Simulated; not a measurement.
# Pb2I6Zr2Co4Li4Tl4, RPBE: a self-consistent calculation at fixed positions

Program: an electronic-structure code (development build), plane waves with its own PAW datasets. The cell is a stack of two films. It was generated, and needn't be a real material.

## Input

Lengths are in Å, energies in eV and positions fractional. Keys for the starting density, mixing and convergence are left out.

```yaml
crystal:
  lattice:
    - [5.73741, -0.102375, -0.149888]
    - [0.112482, -6.094527, -0.029214]
    - [-0.448026, 0.079477, 16.407037]
  atoms:
    - { symbol: Pb, position: [0.952987, 0.824417, 0.091597] }
    - { symbol: Pb, position: [0.983485, 0.801245, 0.394097] }
    - { symbol: I, position: [0.444929, 0.838983, 0.231718] }
    - { symbol: I, position: [0.46502, 0.851466, 0.544509] }
    - { symbol: I, position: [0.484758, 0.338041, 0.072207] }
    - { symbol: I, position: [0.45768, 0.315811, 0.377049] }
    - { symbol: I, position: [0.9565, 0.323241, 0.239953] }
    - { symbol: I, position: [0.985357, 0.323146, 0.542909] }
    - { symbol: Zr, position: [0.461546, 0.339939, 0.229419] }
    - { symbol: Zr, position: [0.484732, 0.3345, 0.525534] }
    - { symbol: Co, position: [0.930221, 0.654008, 0.677775] }
    - { symbol: Co, position: [0.418401, 0.662406, 0.852612] }
    - { symbol: Co, position: [0.434633, 0.641852, 0.676788] }
    - { symbol: Co, position: [0.940727, 0.658634, 0.854994] }
    - { symbol: Li, position: [0.194923, 0.422262, 0.764997] }
    - { symbol: Li, position: [0.670153, 0.424658, 0.953484] }
    - { symbol: Li, position: [0.676559, 0.891747, 0.763985] }
    - { symbol: Li, position: [0.166138, 0.887231, 0.952326] }
    - { symbol: Tl, position: [0.172392, 0.90611, 0.764962] }
    - { symbol: Tl, position: [0.677788, 0.902523, 0.943871] }
    - { symbol: Tl, position: [0.686082, 0.422558, 0.76934] }
    - { symbol: Tl, position: [0.166463, 0.416644, 0.944111] }
kpoints:
  mp_grid: { grid: [3, 3, 2], shift: [0.5, 0.5, 0.5] }
magnetization:
  spin_polarized: false
scf:
  occupations: { method: fermi_dirac }
  lower_state_search: "off"
hamiltonian:
  pseudopotentials: { kind: paw }
  xc: rpbe
total_charge: -2
basis:
  ecutwfc: 420
```

## Result

- Free energy: -144512.4052 eV per cell, -6568.7457 eV per atom (its zero depends on the PAW datasets)
- Energy extrapolated to zero smearing: -144512.0245 eV per cell
- Valence electrons: 288
- k-points at the start of the run: 9
- Spin: not polarised

Electrons near each atom are the smooth valence density's integral over a sphere (radii in Å: Pb 1.40, I 1.40, Zr 1.40, Co 1.39, Li 1.40, Tl 1.40). The spheres may overlap, only waves up to 11 Å⁻¹ are summed, and the values aren't ionic charges.

| Atom | Electrons |
|---|---|
| Pb 1 | 12.01 |
| Pb 2 | 11.86 |
| I 3 | 15.13 |
| I 4 | 15.15 |
| I 5 | 15.34 |
| I 6 | 15.50 |
| I 7 | 15.18 |
| I 8 | 15.16 |
| Zr 9 | 10.42 |
| Zr 10 | 10.24 |
| Co 11 | 16.42 |
| Co 12 | 16.85 |
| Co 13 | 16.65 |
| Co 14 | 16.92 |
| Li 15 | 3.04 |
| Li 16 | 3.05 |
| Li 17 | 3.00 |
| Li 18 | 2.91 |
| Tl 19 | 11.59 |
| Tl 20 | 11.50 |
| Tl 21 | 11.63 |
| Tl 22 | 11.54 |

Long-wave Fourier components of the smooth valence density, as its integral over the cell times exp(-iG·r), in electrons:

| h k l | d, Å | Re | Im |
|---|---|---|---|
| 0 0 1 | 16.389 | 2.96 | 29.9 |
| 0 0 2 | 8.195 | -20.5 | 6.05 |
| 0 1 0 | 6.091 | -48.6 | 31.3 |
| 1 0 0 | 5.728 | -22.1 | -7.57 |
| 0 1 -1 | 5.725 | 53.1 | 38.6 |
| 0 1 1 | 5.694 | -56.3 | -11.0 |
| 1 0 -1 | 5.499 | 8.30 | -6.74 |
| 0 0 3 | 5.463 | -16.1 | 18.4 |
| 1 0 1 | 5.320 | 3.57 | 16.0 |
| 0 1 -2 | 4.908 | 22.3 | -20.6 |
| 0 1 2 | 4.870 | 6.80 | -26.1 |
| 1 0 -2 | 4.817 | -5.35 | -4.50 |
| 1 0 2 | 4.582 | 1.20 | 7.92 |
| 1 1 0 | 4.250 | 3.38 | 11.2 |

This state isn't known to be the ground state.
